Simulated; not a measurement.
# Li2Br4O8, r2SCAN: a self-consistent calculation at fixed positions

Program: an electronic-structure code (development build), plane waves with its own PAW datasets. The cell is a known structure type with other elements put in, then strained and with its atoms displaced. It was generated, and needn't be a real material.

## Input

Lengths are in Å, energies in eV and positions fractional. Keys for the starting density, mixing and convergence are left out.

```yaml
crystal:
  lattice:
    - [0.006186, 4.8248, 4.876461]
    - [4.829655, 0.007811, 4.874836]
    - [4.845034, 4.838554, -0.007568]
  atoms:
    - { symbol: Li, position: [0.021304, 0.998791, 0.978841] }
    - { symbol: Li, position: [0.248454, 0.252406, 0.261328] }
    - { symbol: Br, position: [0.626033, 0.57629, 0.623947] }
    - { symbol: Br, position: [0.11041, 0.635329, 0.595095] }
    - { symbol: Br, position: [0.625752, 0.66592, 0.12159] }
    - { symbol: Br, position: [0.610276, 0.101861, 0.579042] }
    - { symbol: O, position: [0.427849, 0.385607, 0.345275] }
    - { symbol: O, position: [0.407914, 0.856045, 0.830286] }
    - { symbol: O, position: [0.408517, 0.372561, 0.821444] }
    - { symbol: O, position: [0.83132, 0.417601, 0.853704] }
    - { symbol: O, position: [0.798481, 0.336733, 0.448428] }
    - { symbol: O, position: [0.858148, 0.839174, 0.893643] }
    - { symbol: O, position: [0.367387, 0.821149, 0.426921] }
    - { symbol: O, position: [0.8664, 0.846532, 0.393403] }
kpoints:
  mp_grid: { grid: [3, 3, 3], shift: [0.0, 0.0, 0.5] }
magnetization:
  spin_polarized: false
scf:
  occupations: { method: fermi_dirac }
  lower_state_search: "off"
hamiltonian:
  pseudopotentials: { kind: paw }
  xc: r2scan
basis:
  ecutwfc: 500
```

## Result

- Free energy: -16103.1125 eV per cell, -1150.2223 eV per atom (its zero depends on the PAW datasets)
- Energy extrapolated to zero smearing: -16103.0319 eV per cell
- Valence electrons: 82
- k-points at the start of the run: 14
- Spin: not polarised

Electrons near each atom are the smooth valence density's integral over a sphere (radii in Å: Li 1.40, Br 1.40, O 0.95). The spheres may overlap, only waves up to 11 Å⁻¹ are summed, and the values aren't ionic charges.

| Atom | Electrons |
|---|---|
| Li 1 | 2.47 |
| Li 2 | 2.31 |
| Br 3 | 5.95 |
| Br 4 | 5.76 |
| Br 5 | 5.87 |
| Br 6 | 5.87 |
| O 7 | 5.43 |
| O 8 | 5.41 |
| O 9 | 5.41 |
| O 10 | 5.39 |
| O 11 | 5.48 |
| O 12 | 5.42 |
| O 13 | 5.42 |
| O 14 | 5.43 |

Long-wave Fourier components of the smooth valence density, as its integral over the cell times exp(-iG·r), in electrons:

| h k l | d, Å | Re | Im |
|---|---|---|---|
| 0 0 1 | 5.611 | -11.3 | 8.87 |
| 1 1 1 | 5.599 | -5.27 | -6.85 |
| 1 0 0 | 5.590 | -11.3 | 10.6 |
| 0 1 0 | 5.587 | -7.89 | 8.80 |
| 1 1 0 | 4.879 | 4.23 | 0.82 |
| 0 1 1 | 4.834 | 0.53 | 0.12 |
| 1 0 1 | 4.828 | 1.41 | -0.11 |
| 1 0 -1 | 3.437 | 5.45 | 0.56 |
| 0 1 -1 | 3.434 | 3.83 | 3.06 |
| 1 2 1 | 3.431 | 4.77 | -1.11 |
| 2 1 1 | 3.430 | 4.92 | -0.54 |
| 1 1 2 | 3.424 | 2.37 | 2.08 |
| 1 -1 0 | 3.408 | 4.31 | -4.90 |
| 1 1 -1 | 2.941 | -4.96 | -2.87 |

This state isn't known to be the ground state.
